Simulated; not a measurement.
# Zn2Cr4F8, PBE: a self-consistent calculation at fixed positions

Program: an electronic-structure code (development build), plane waves with its own PAW datasets. The cell is a slab in vacuum. It was generated, and needn't be a real material.

## Input

Lengths are in Å, energies in eV and positions fractional. Keys for the starting density, mixing and convergence are left out.

```yaml
crystal:
  lattice:
    - [5.966226, 0.0, 0.0]
    - [2.981661, -5.167609, 0.0]
    - [0.0, 0.0, 11.95227]
  symmetry: { detect: false, time_reversal: true }
  atoms:
    - { symbol: Zn, position: [0.682239, 0.686714, 0.383305] }
    - { symbol: Zn, position: [0.687084, 0.690551, 0.076455] }
    - { symbol: Cr, position: [0.177844, 0.191578, 0.228551], spin: 3.0 }
    - { symbol: Cr, position: [0.185021, 0.686899, 0.226969], spin: 3.0 }
    - { symbol: Cr, position: [0.024064, 0.024294, 0.025992], spin: 3.0 }
    - { symbol: Cr, position: [0.68021, 0.19314, 0.230073], spin: 3.0 }
    - { symbol: F, position: [0.485809, 0.494534, 0.319813] }
    - { symbol: F, position: [0.879423, 0.29576, 0.136245] }
    - { symbol: F, position: [0.352217, 0.357663, 0.154378] }
    - { symbol: F, position: [0.299116, 0.880472, 0.136159] }
    - { symbol: F, position: [0.495231, 0.074895, 0.319951] }
    - { symbol: F, position: [0.873898, 0.887171, 0.138555] }
    - { symbol: F, position: [0.070152, 0.483764, 0.3207] }
    - { symbol: F, position: [0.021397, 0.016908, 0.305462] }
kpoints:
  mp_grid: { grid: [4, 4, 1], shift: [0.0, 0.0, 0.0] }
magnetization:
  spin_polarized: true
scf:
  occupations: { method: fermi_dirac }
  lower_state_search: standard
hamiltonian:
  pseudopotentials: { kind: paw }
  xc: pbe
basis:
  ecutwfc: 420
```

## Result

- Free energy: -26608.9458 eV per cell, -1900.6390 eV per atom (its zero depends on the PAW datasets)
- Energy extrapolated to zero smearing: -26608.8204 eV per cell
- Valence electrons: 136
- k-points at the start of the run: 10
- Spin: collinear
- Total spin moment of the cell: about -5.9 μB

Electrons near each atom are the smooth valence density's integral over a sphere (radii in Å: Zn 1.40, Cr 1.40, F 0.96). The spheres may overlap, only waves up to 11 Å⁻¹ are summed, and the values aren't ionic charges. The spin moments are the program's own, from other spheres that don't overlap.

| Atom | Electrons | Spin moment, μB |
|---|---|---|
| Zn 1 | 11.11 | 0.05 |
| Zn 2 | 11.15 | 0.00 |
| Cr 3 | 14.29 | -2.76 |
| Cr 4 | 14.26 | -2.81 |
| Cr 5 | 13.50 | 3.30 |
| Cr 6 | 14.35 | -2.78 |
| F 7 | 6.79 | -0.03 |
| F 8 | 6.86 | -0.01 |
| F 9 | 6.83 | -0.07 |
| F 10 | 6.85 | -0.01 |
| F 11 | 6.77 | -0.02 |
| F 12 | 6.85 | -0.01 |
| F 13 | 6.77 | -0.03 |
| F 14 | 6.81 | -0.07 |

Long-wave Fourier components of the smooth valence density, as its integral over the cell times exp(-iG·r), in electrons:

| h k l | d, Å | Re | Im |
|---|---|---|---|
| 0 0 1 | 11.952 | 26.6 | -102 |
| 0 0 2 | 5.976 | -39.2 | -18.0 |
| 1 0 0 | 5.168 | 10.9 | -0.16 |
| 0 1 0 | 5.168 | 10.7 | -0.81 |
| 1 1 0 | 5.167 | 10.3 | -4.84 |
| 1 0 1 | 4.743 | 8.77 | -5.05 |
| 1 0 -1 | 4.743 | 21.1 | 2.68 |
| 0 1 1 | 4.743 | 8.07 | -4.40 |
| 0 1 -1 | 4.743 | 21.7 | 2.36 |
| 1 1 1 | 4.742 | 18.1 | -11.0 |
| 1 1 -1 | 4.742 | 9.71 | 1.23 |
| 0 0 3 | 3.984 | 5.44 | 3.91 |
| 1 0 2 | 3.909 | -0.47 | 7.43 |
| 1 0 -2 | 3.909 | 7.03 | 28.0 |

This state isn't known to be the ground state.
